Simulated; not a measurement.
# Ga2CdS4, r2SCAN: a self-consistent calculation at fixed positions

Program: an electronic-structure code (development build), plane waves with its own PAW datasets. The cell matches entry 1537372 of the Crystallography Open Database, at 1.016 times its volume per atom.

## Input

Lengths are in Å, energies in eV and positions fractional. Keys for the starting density, mixing and convergence are left out.

```yaml
crystal:
  lattice:
    - [0.0, 5.606033, 0.0]
    - [5.606033, 0.0, 0.0]
    - [2.803016, 2.803016, -5.06413]
  atoms:
    - { symbol: Ga, position: [0.5, 0.5, 0.0] }
    - { symbol: Ga, position: [0.75, 0.25, 0.5] }
    - { symbol: Cd, position: [0.0, 0.0, 0.0] }
    - { symbol: S, position: [0.4, 0.41, 0.72] }
    - { symbol: S, position: [0.59, 0.12, 0.28] }
    - { symbol: S, position: [0.88, 0.87, 0.72] }
    - { symbol: S, position: [0.13, 0.6, 0.28] }
kpoints:
  mp_grid: { grid: [4, 4, 4], shift: [0.0, 0.0, 0.0] }
magnetization:
  spin_polarized: false
scf:
  occupations: { method: fermi_dirac }
  lower_state_search: "off"
hamiltonian:
  pseudopotentials: { kind: paw }
  xc: r2scan
basis:
  ecutwfc: 500
```

## Result

- Free energy: -19477.7993 eV per cell, -2782.5428 eV per atom (its zero depends on the PAW datasets)
- Energy extrapolated to zero smearing: -19477.7993 eV per cell
- Valence electrons: 70
- k-points at the start of the run: 14
- Spin: not polarised

Electrons near each atom are the smooth valence density's integral over a sphere (radii in Å: Ga 1.40, Cd 1.40, S 1.32). The spheres may overlap, only waves up to 11 Å⁻¹ are summed, and the values aren't ionic charges.

| Atom | Electrons |
|---|---|
| Ga 1 | 12.13 |
| Ga 2 | 12.23 |
| Cd 3 | 18.76 |
| S 4 | 5.37 |
| S 5 | 5.37 |
| S 6 | 5.37 |
| S 7 | 5.37 |

Long-wave Fourier components of the smooth valence density, as its integral over the cell times exp(-iG·r), in electrons:

| h k l | d, Å | Re | Im |
|---|---|---|---|
| 0 0 1 | 5.064 | 13.6 | 0.00 |
| 0 1 0 | 4.905 | 4.83 | -10.5 |
| 0 1 1 | 4.905 | 4.83 | 10.5 |
| 1 0 0 | 4.905 | 4.83 | 10.5 |
| 1 0 1 | 4.905 | 4.83 | -10.5 |
| 1 -1 0 | 3.964 | 15.6 | 0.00 |
| 1 1 1 | 3.964 | 15.6 | 0.00 |
| 1 1 0 | 3.122 | 32.2 | 11.0 |
| 1 1 2 | 3.122 | 32.2 | -11.0 |
| 1 -1 1 | 3.122 | 32.2 | 11.0 |
| 1 -1 -1 | 3.122 | 32.2 | -11.0 |
| 0 1 -1 | 2.892 | 5.14 | 8.85 |
| 1 0 -1 | 2.892 | 5.14 | -8.85 |
| 0 1 2 | 2.892 | 5.14 | -8.85 |

This state isn't known to be the ground state.
